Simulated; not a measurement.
# Si4Ca4, r2SCAN: a self-consistent calculation at fixed positions

Program: an electronic-structure code (development build), plane waves with its own PAW datasets. The cell is strained, with displaced atoms. It was generated, and needn't be a real material.

## Input

Lengths are in Å, energies in eV and positions fractional. Keys for the starting density, mixing and convergence are left out.

```yaml
crystal:
  lattice:
    - [-3.913341, -2.390244, -5.477451]
    - [-0.028371, -4.638742, -0.039718]
    - [-4.012723, 2.341908, 5.569997]
  atoms:
    - { symbol: Si, position: [0.306861, 0.068609, 0.448854] }
    - { symbol: Si, position: [0.806188, 0.041043, 0.930796] }
    - { symbol: Si, position: [0.194104, 0.927654, 0.06284] }
    - { symbol: Si, position: [0.697503, 0.928232, 0.554379] }
    - { symbol: Ca, position: [0.017016, 0.362279, 0.735406] }
    - { symbol: Ca, position: [0.5163, 0.354697, 0.234539] }
    - { symbol: Ca, position: [0.488778, 0.63766, 0.766846] }
    - { symbol: Ca, position: [0.990541, 0.639195, 0.272826] }
kpoints:
  mp_grid: { grid: [3, 4, 3], shift: [0.0, 0.5, 0.5] }
magnetization:
  spin_polarized: false
scf:
  occupations: { method: fermi_dirac }
  lower_state_search: "off"
hamiltonian:
  pseudopotentials: { kind: paw }
  xc: r2scan
basis:
  ecutwfc: 500
```

## Result

- Free energy: -9847.6615 eV per cell, -1230.9577 eV per atom (its zero depends on the PAW datasets)
- Energy extrapolated to zero smearing: -9847.6126 eV per cell
- Valence electrons: 56
- k-points at the start of the run: 18
- Spin: not polarised

Electrons near each atom are the smooth valence density's integral over a sphere (radii in Å: Si 1.40, Ca 1.40). The spheres may overlap, only waves up to 11 Å⁻¹ are summed, and the values aren't ionic charges.

| Atom | Electrons |
|---|---|
| Si 1 | 3.27 |
| Si 2 | 3.29 |
| Si 3 | 3.27 |
| Si 4 | 3.30 |
| Ca 5 | 8.42 |
| Ca 6 | 8.40 |
| Ca 7 | 8.41 |
| Ca 8 | 8.41 |

Long-wave Fourier components of the smooth valence density, as its integral over the cell times exp(-iG·r), in electrons:

| h k l | d, Å | Re | Im |
|---|---|---|---|
| 0 0 1 | 6.503 | -0.46 | 0.23 |
| 1 0 0 | 6.360 | 0.05 | -0.11 |
| 1 0 -1 | 5.502 | 1.32 | -0.07 |
| 1 1 -1 | 4.301 | -10.2 | 0.25 |
| 0 1 0 | 4.248 | -10.2 | 0.27 |
| 1 1 0 | 4.025 | -0.41 | 0.63 |
| 0 1 -1 | 3.981 | 0.34 | 0.25 |
| 1 0 1 | 3.962 | -0.92 | 0.02 |
| 1 0 -2 | 3.359 | 0.39 | -0.54 |
| 2 0 -1 | 3.299 | 0.16 | -0.03 |
| 1 1 -2 | 3.267 | 0.34 | 0.20 |
| 2 1 -1 | 3.253 | 0.31 | 0.14 |
| 0 0 2 | 3.252 | -18.8 | 0.74 |
| 0 1 1 | 3.244 | -0.03 | -0.17 |

This state isn't known to be the ground state.
